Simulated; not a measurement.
# Ba2BiSbO6, a composed functional: a self-consistent calculation at fixed positions

Program: an electronic-structure code (development build), plane waves with its own PAW datasets. The cell is strained, with displaced atoms. It was generated, and needn't be a real material.

## Input

Lengths are in Å, energies in eV and positions fractional. Keys for the starting density, mixing and convergence are left out.

```yaml
crystal:
  lattice:
    - [2.966447, 1.742388, 4.995111]
    - [-3.058266, 1.713111, 5.061941]
    - [-0.071265, -3.541001, 5.058869]
  atoms:
    - { symbol: Ba, position: [0.295324, 0.260578, 0.212058] }
    - { symbol: Ba, position: [0.72821, 0.684248, 0.788259] }
    - { symbol: Bi, position: [0.995966, 0.075912, 0.969171] }
    - { symbol: Sb, position: [0.565511, 0.484536, 0.438828] }
    - { symbol: O, position: [0.759771, 0.731436, 0.196164] }
    - { symbol: O, position: [0.282334, 0.735885, 0.718221] }
    - { symbol: O, position: [0.652007, 0.224102, 0.80686] }
    - { symbol: O, position: [0.248752, 0.373776, 0.686396] }
    - { symbol: O, position: [0.752074, 0.224956, 0.324045] }
    - { symbol: O, position: [0.306853, 0.744957, 0.238652] }
kpoints:
  mp_grid: { grid: [2, 2, 2], shift: [0, 0, 0] }
magnetization:
  spin_polarized: false
scf:
  occupations: { method: fermi_dirac }
hamiltonian:
  pseudopotentials: { kind: paw }
  xc: { exchange: pbesol, correlation: pbesol, exx: { coeff: 0.424 } }
basis:
  ecutwfc: 420
```

## Result

The hybrid ran on the mesh above. Its free energy and density were then corrected to a 4×4×4 mesh, by adding the change that a PBEsol run showed between the two meshes.

- Free energy: -33970.5867 eV per cell, -3397.0587 eV per atom (its zero depends on the PAW datasets)
- Valence electrons: 86
- k-points at the start of the run: 8
- Spin: not polarised

Electrons near each atom are the smooth valence density's integral over a sphere (radii in Å: Ba 1.40, Bi 1.40, Sb 1.40, O 0.95). The spheres may overlap, only waves up to 11 Å⁻¹ are summed, and the values aren't ionic charges.

| Atom | Electrons |
|---|---|
| Ba 1 | 7.37 |
| Ba 2 | 7.37 |
| Bi 3 | 12.56 |
| Sb 4 | 14.49 |
| O 5 | 5.73 |
| O 6 | 5.58 |
| O 7 | 5.71 |
| O 8 | 5.75 |
| O 9 | 5.98 |
| O 10 | 5.73 |

Long-wave Fourier components of the smooth valence density, as the integral over the cell of the density times exp(-iG·r), in electrons:

| h k l | d, Å | Re | Im |
|---|---|---|---|
| 1 1 1 | 5.037 | -8.20 | -3.44 |
| 0 0 1 | 4.992 | 1.73 | -2.05 |
| 0 1 0 | 4.944 | -8.04 | -4.91 |
| 1 0 0 | 4.923 | -7.95 | 4.29 |
| 0 1 1 | 4.362 | 18.8 | 0.18 |
| 1 1 0 | 4.299 | 20.1 | -3.26 |
| 1 0 1 | 4.262 | 19.7 | 4.11 |
| 1 1 2 | 3.087 | 14.2 | 9.91 |
| 1 2 1 | 3.078 | 14.0 | 1.28 |
| 1 0 -1 | 3.047 | 10.1 | -2.80 |
| 2 1 1 | 3.032 | 16.4 | -7.95 |
| 0 1 -1 | 3.022 | 14.0 | -1.00 |
| 1 -1 0 | 3.012 | 11.5 | 2.12 |
| 1 2 2 | 2.648 | -5.44 | -8.93 |

This state isn't known to be the ground state.
